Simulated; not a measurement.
# Cd2Sc2, PBEsol with spin-orbit coupling: a self-consistent calculation at fixed positions

Program: an electronic-structure code (development build), plane waves with its own PAW datasets. The cell is a known structure type with other elements put in, at an estimated volume. It was generated, and needn't be a real material.

## Input

Lengths are in Å, energies in eV and positions fractional. Keys for the starting density, mixing and convergence are left out.

```yaml
crystal:
  lattice:
    - [4.806934, 0.0, 0.0]
    - [0.0, 4.806934, 0.0]
    - [0.0, 0.0, 3.922927]
  atoms:
    - { symbol: Cd, position: [0.0, 0.5, 0.5] }
    - { symbol: Cd, position: [0.5, 0.0, 0.5] }
    - { symbol: Sc, position: [0.0, 0.0, 0.0] }
    - { symbol: Sc, position: [0.5, 0.5, 0.0] }
kpoints:
  mp_grid: { grid: [4, 4, 5], shift: [0.5, 0.5, 0.5] }
magnetization:
  noncollinear: true
  spin_orbit: true
scf:
  occupations: { method: fermi_dirac }
hamiltonian:
  pseudopotentials: { kind: paw_fr }
  xc: pbesol
basis:
  ecutwfc: 420
```

## Result

- Free energy: -20597.5062 eV per cell, -5149.3766 eV per atom (its zero depends on the PAW datasets)
- Energy extrapolated to zero smearing: -20597.4288 eV per cell
- Valence electrons: 62
- k-points at the start of the run: 9
- Spin: spinor wavefunctions, with every site's spin moment under 0.01 μB

Electrons near each atom are the smooth valence density's integral over a sphere (radii in Å: Cd 1.40, Sc 1.40). The spheres may overlap, only waves up to 11 Å⁻¹ are summed, and the values aren't ionic charges.

| Atom | Electrons |
|---|---|
| Cd 1 | 18.84 |
| Cd 2 | 18.84 |
| Sc 3 | 9.40 |
| Sc 4 | 9.40 |

Long-wave Fourier components of the smooth valence density, as the integral over the cell of the density times exp(-iG·r), in electrons:

| h k l | d, Å | Re | Im |
|---|---|---|---|
| 0 0 1 | 3.923 | -16.0 | 0.00 |
| 1 1 0 | 3.399 | -15.3 | 0.00 |
| 1 -1 0 | 3.399 | -15.3 | 0.00 |
| 1 1 1 | 2.569 | 34.6 | 0.00 |
| 1 1 -1 | 2.569 | 34.6 | 0.00 |
| 1 -1 1 | 2.569 | 34.6 | 0.00 |
| 1 -1 -1 | 2.569 | 34.6 | 0.00 |
| 0 2 0 | 2.404 | 32.6 | 0.00 |
| 2 0 0 | 2.404 | 32.6 | 0.00 |
| 0 2 1 | 2.049 | -10.3 | 0.00 |
| 0 2 -1 | 2.049 | -10.3 | 0.00 |
| 2 0 1 | 2.049 | -10.3 | 0.00 |
| 2 0 -1 | 2.049 | -10.3 | 0.00 |
| 0 0 2 | 1.962 | 25.9 | 0.00 |

This state isn't known to be the ground state.
